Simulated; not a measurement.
# Sr2F2Cr2, revPBE0: a self-consistent calculation at fixed positions

Program: an electronic-structure code (development build), plane waves with its own PAW datasets. The cell is a known structure type with other elements put in, then strained and with its atoms displaced. It was generated, and needn't be a real material.

## Input

Lengths are in Å, energies in eV and positions fractional. Keys for the starting density, mixing and convergence are left out.

```yaml
crystal:
  lattice:
    - [3.833963, -0.004684, -0.018357]
    - [-0.004684, 3.854429, -0.041084]
    - [-0.030957, -0.069283, 6.323493]
  atoms:
    - { symbol: Sr, position: [0.238819, 0.250492, 0.144951], spin: 0.0 }
    - { symbol: Sr, position: [0.762694, 0.710558, 0.820154], spin: 0.0 }
    - { symbol: F, position: [0.758228, 0.236777, 0.004689], spin: 0.0 }
    - { symbol: F, position: [0.257998, 0.772324, 0.011562], spin: 0.0 }
    - { symbol: Cr, position: [0.240758, 0.271185, 0.643356], spin: 3.0 }
    - { symbol: Cr, position: [0.681003, 0.766564, 0.322115], spin: -3.0 }
kpoints:
  mp_grid: { grid: [3, 3, 2], shift: [0, 0, 0] }
magnetization:
  spin_polarized: true
scf:
  occupations: { method: fermi_dirac }
hamiltonian:
  pseudopotentials: { kind: paw }
  xc: revpbe0
basis:
  ecutwfc: 420
```

## Result

The hybrid ran on the mesh above. Its free energy and density were then corrected to a 5×5×3 mesh, by adding the change that a revPBE run showed between the two meshes.

- Free energy: -15475.0141 eV per cell, -2579.1690 eV per atom (its zero depends on the PAW datasets)
- Valence electrons: 62
- k-points at the start of the run: 10
- Spin: collinear
- Total spin moment of the cell: about 0.4 μB

Electrons near each atom are the smooth valence density's integral over a sphere (radii in Å: Sr 1.40, F 0.96, Cr 1.40). The spheres may overlap, only waves up to 11 Å⁻¹ are summed, and the values aren't ionic charges. The spin moments are the program's own, from other spheres that don't overlap.

| Atom | Electrons | Spin moment, μB |
|---|---|---|
| Sr 1 | 8.78 | -0.02 |
| Sr 2 | 8.46 | 0.09 |
| F 3 | 6.92 | 0.01 |
| F 4 | 6.92 | 0.01 |
| Cr 5 | 13.11 | 4.29 |
| Cr 6 | 13.09 | -4.06 |

Long-wave Fourier components of the smooth valence density, as its integral over the cell times exp(-iG·r), in electrons:

| h k l | d, Å | Re | Im |
|---|---|---|---|
| 0 0 1 | 6.322 | 8.09 | -1.19 |
| 0 1 0 | 3.854 | -0.48 | -0.24 |
| 1 0 0 | 3.834 | -2.99 | -1.05 |
| 0 1 -1 | 3.323 | -7.23 | 3.83 |
| 1 0 -1 | 3.292 | -5.12 | -3.09 |
| 1 0 1 | 3.264 | 8.92 | 5.49 |
| 0 1 1 | 3.259 | 9.39 | -2.50 |
| 0 0 2 | 3.161 | -1.41 | -3.85 |
| 1 -1 0 | 2.721 | 13.9 | 5.39 |
| 1 1 0 | 2.714 | -14.9 | -3.95 |
| 1 1 -1 | 2.514 | 17.1 | -0.14 |
| 1 -1 1 | 2.507 | -10.3 | -2.22 |
| 1 -1 -1 | 2.492 | -17.9 | -3.63 |
| 1 1 1 | 2.474 | 11.7 | -0.67 |

This state isn't known to be the ground state. A hybrid can settle in a wrong state on a partly filled d or f shell, so these values are doubtful.
